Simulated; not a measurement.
# Mo4As8, PBE: a self-consistent calculation at fixed positions

Program: an electronic-structure code (development build), plane waves with its own PAW datasets. The cell is strained, with displaced atoms. It was generated, and needn't be a real material.

## Input

Lengths are in Å, energies in eV and positions fractional. Keys for the starting density, mixing and convergence are left out.

```yaml
crystal:
  lattice:
    - [-0.093352, 6.461963, -0.141626]
    - [4.550295, -1.679614, 0.02528]
    - [-0.711122, -1.460516, -6.529409]
  atoms:
    - { symbol: Mo, position: [0.77722, 0.385599, 0.718408] }
    - { symbol: Mo, position: [0.277648, 0.362101, 0.730446] }
    - { symbol: Mo, position: [0.716996, 0.610711, 0.312516] }
    - { symbol: Mo, position: [0.263042, 0.5908, 0.308653] }
    - { symbol: As, position: [0.059958, 0.265, 0.983503] }
    - { symbol: As, position: [0.575838, 0.244249, 0.983997] }
    - { symbol: As, position: [0.43002, 0.71703, 0.016678] }
    - { symbol: As, position: [0.960987, 0.755916, 0.044688] }
    - { symbol: As, position: [0.107754, 0.788859, 0.60918] }
    - { symbol: As, position: [0.624307, 0.830431, 0.62009] }
    - { symbol: As, position: [0.366605, 0.187393, 0.399638] }
    - { symbol: As, position: [0.903795, 0.187976, 0.381657] }
kpoints:
  mp_grid: { grid: [3, 4, 3], shift: [0.0, 0.5, 0.0] }
magnetization:
  spin_polarized: false
scf:
  occupations: { method: fermi_dirac }
  lower_state_search: "off"
hamiltonian:
  pseudopotentials: { kind: paw }
  xc: pbe
basis:
  ecutwfc: 420
```

## Result

- Free energy: -58673.6197 eV per cell, -4889.4683 eV per atom (its zero depends on the PAW datasets)
- Energy extrapolated to zero smearing: -58673.5303 eV per cell
- Valence electrons: 176
- k-points at the start of the run: 18
- Spin: not polarised

Electrons near each atom are the smooth valence density's integral over a sphere (radii in Å: Mo 1.40, As 1.40). The spheres may overlap, only waves up to 11 Å⁻¹ are summed, and the values aren't ionic charges.

| Atom | Electrons |
|---|---|
| Mo 1 | 12.96 |
| Mo 2 | 13.05 |
| Mo 3 | 12.90 |
| Mo 4 | 13.10 |
| As 5 | 14.64 |
| As 6 | 14.48 |
| As 7 | 14.62 |
| As 8 | 14.33 |
| As 9 | 14.28 |
| As 10 | 14.30 |
| As 11 | 14.44 |
| As 12 | 14.22 |

Long-wave Fourier components of the smooth valence density, as its integral over the cell times exp(-iG·r), in electrons:

| h k l | d, Å | Re | Im |
|---|---|---|---|
| 0 0 1 | 6.562 | -0.75 | -0.28 |
| 1 0 0 | 5.884 | 0.90 | -2.73 |
| 1 0 -1 | 4.954 | 1.78 | 0.84 |
| 0 1 0 | 4.499 | -16.3 | -2.80 |
| 1 -1 0 | 4.466 | 3.12 | 4.30 |
| 1 0 1 | 3.969 | -1.56 | -1.41 |
| 0 1 -1 | 3.913 | -11.1 | -3.48 |
| 1 -1 -1 | 3.799 | -5.53 | 6.31 |
| 1 -1 1 | 3.595 | -1.46 | -3.26 |
| 0 1 1 | 3.537 | -5.00 | -0.99 |
| 0 0 2 | 3.281 | 18.6 | 2.56 |
| 1 0 -2 | 3.177 | -2.38 | 0.62 |
| 1 1 0 | 3.065 | 1.14 | 1.82 |
| 2 -1 0 | 3.034 | 8.39 | -6.93 |

This state isn't known to be the ground state.
